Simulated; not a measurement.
# YCl6LiAg2, PBE: a self-consistent calculation at fixed positions

Program: an electronic-structure code (development build), plane waves with its own PAW datasets. The cell is a known structure type with other elements put in, then strained and with its atoms displaced. It was generated, and needn't be a real material.

## Input

Lengths are in Å, energies in eV and positions fractional. Keys for the starting density, mixing and convergence are left out.

```yaml
crystal:
  lattice:
    - [0.073949, 4.730632, 4.984807]
    - [4.888515, -0.119919, 5.178674]
    - [4.739557, 4.775541, 0.029039]
  atoms:
    - { symbol: "Y", position: [0.002449, 0.994925, 0.992969] }
    - { symbol: Cl, position: [0.735596, 0.236766, 0.25707] }
    - { symbol: Cl, position: [0.241775, 0.746911, 0.245208] }
    - { symbol: Cl, position: [0.251376, 0.748342, 0.757915] }
    - { symbol: Cl, position: [0.742725, 0.244076, 0.755676] }
    - { symbol: Cl, position: [0.243366, 0.264246, 0.736224] }
    - { symbol: Cl, position: [0.740423, 0.753534, 0.253624] }
    - { symbol: Li, position: [0.521967, 0.497833, 0.489741] }
    - { symbol: Ag, position: [0.250672, 0.252729, 0.257305] }
    - { symbol: Ag, position: [0.757204, 0.748114, 0.752155] }
kpoints:
  mp_grid: { grid: [3, 3, 3], shift: [0.5, 0.0, 0.5] }
magnetization:
  spin_polarized: false
scf:
  occupations: { method: gaussian, width: 0.0618 }
  lower_state_search: "off"
hamiltonian:
  pseudopotentials: { kind: paw }
  xc: pbe
basis:
  ecutwfc: 420
```

## Result

- Free energy: -25722.4094 eV per cell, -2572.2409 eV per atom (its zero depends on the PAW datasets)
- Energy extrapolated to zero smearing: -25722.4094 eV per cell
- Valence electrons: 94
- k-points at the start of the run: 14
- Spin: not polarised

Electrons near each atom are the smooth valence density's integral over a sphere (radii in Å: Y 1.40, Cl 1.28, Li 1.40, Ag 1.40). The spheres may overlap, only waves up to 11 Å⁻¹ are summed, and the values aren't ionic charges.

| Atom | Electrons |
|---|---|
| Y 1 | 9.36 |
| Cl 2 | 6.31 |
| Cl 3 | 6.31 |
| Cl 4 | 6.35 |
| Cl 5 | 6.31 |
| Cl 6 | 6.23 |
| Cl 7 | 6.25 |
| Li 8 | 2.90 |
| Ag 9 | 17.62 |
| Ag 10 | 17.61 |

Long-wave Fourier components of the smooth valence density, as its integral over the cell times exp(-iG·r), in electrons:

| h k l | d, Å | Re | Im |
|---|---|---|---|
| 0 1 0 | 5.811 | 5.80 | 0.27 |
| 1 1 1 | 5.626 | 7.87 | 0.68 |
| 0 0 1 | 5.581 | 5.27 | 0.19 |
| 1 0 0 | 5.520 | 6.06 | 0.17 |
| 1 1 0 | 5.061 | -10.8 | 2.62 |
| 1 0 1 | 4.811 | -10.8 | 2.13 |
| 0 1 1 | 4.773 | -10.8 | 1.82 |
| 1 2 1 | 3.553 | 27.5 | -0.80 |
| 0 1 -1 | 3.546 | 27.5 | 1.89 |
| 2 1 1 | 3.431 | 27.0 | -3.40 |
| 1 -1 0 | 3.413 | 26.9 | -0.45 |
| 1 0 -1 | 3.397 | 27.0 | -1.10 |
| 1 1 2 | 3.364 | 26.7 | -1.79 |
| 1 2 0 | 3.094 | 5.43 | 0.58 |

This state isn't known to be the ground state.
